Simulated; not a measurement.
# CY2H, PBE: a self-consistent calculation at fixed positions

Program: an electronic-structure code (development build), plane waves with its own PAW datasets. The cell is a known structure type with other elements put in, then strained and with its atoms displaced. It was generated, and needn't be a real material.

## Input

Lengths are in Å, energies in eV and positions fractional. Keys for the starting density, mixing and convergence are left out.

```yaml
crystal:
  lattice:
    - [3.585586, -0.056249, -0.049178]
    - [-1.841506, 3.34979, 0.044946]
    - [-0.050966, -2.174558, 6.195153]
  atoms:
    - { symbol: C, position: [0.487708, 0.980434, 0.48436] }
    - { symbol: "Y", position: [0.258088, 0.49616, 0.739496] }
    - { symbol: "Y", position: [0.736818, 0.513811, 0.269868] }
    - { symbol: H, position: [0.039204, 0.020637, 0.987832] }
kpoints:
  mp_grid: { grid: [6, 6, 3], shift: [0.0, 0.0, 0.5] }
magnetization:
  spin_polarized: false
scf:
  occupations: { method: fermi_dirac }
  lower_state_search: "off"
hamiltonian:
  pseudopotentials: { kind: paw }
  xc: pbe
basis:
  ecutwfc: 420
```

## Result

- Free energy: -7965.4461 eV per cell, -1991.3615 eV per atom (its zero depends on the PAW datasets)
- Energy extrapolated to zero smearing: -7965.4123 eV per cell
- Valence electrons: 27
- k-points at the start of the run: 56
- Spin: not polarised

Electrons near each atom are the smooth valence density's integral over a sphere (radii in Å: C 1.06, Y 1.40, H 0.66). The spheres may overlap, only waves up to 11 Å⁻¹ are summed, and the values aren't ionic charges.

| Atom | Electrons |
|---|---|
| C 1 | 3.54 |
| Y 2 | 8.82 |
| Y 3 | 8.90 |
| H 4 | 0.60 |

Long-wave Fourier components of the smooth valence density, as its integral over the cell times exp(-iG·r), in electrons:

| h k l | d, Å | Re | Im |
|---|---|---|---|
| 0 0 1 | 6.207 | -4.56 | -0.24 |
| 0 1 -1 | 3.262 | -1.53 | -0.27 |
| 1 -1 0 | 3.164 | -0.54 | 0.06 |
| 0 1 0 | 3.139 | -7.73 | 0.54 |
| 0 0 2 | 3.103 | -7.44 | 1.29 |
| 1 0 0 | 3.063 | -2.51 | -0.37 |
| 1 -1 1 | 2.994 | -7.35 | -0.12 |
| 1 0 -1 | 2.970 | -7.14 | -0.74 |
| 0 1 -2 | 2.688 | 11.8 | -0.11 |
| 1 -1 -1 | 2.671 | 11.5 | 0.22 |
| 1 0 1 | 2.568 | 11.1 | 0.14 |
| 0 1 1 | 2.493 | 0.11 | -0.54 |
| 1 0 -2 | 2.410 | 0.92 | 0.13 |
| 1 -1 2 | 2.390 | -0.53 | -0.25 |

This state isn't known to be the ground state.
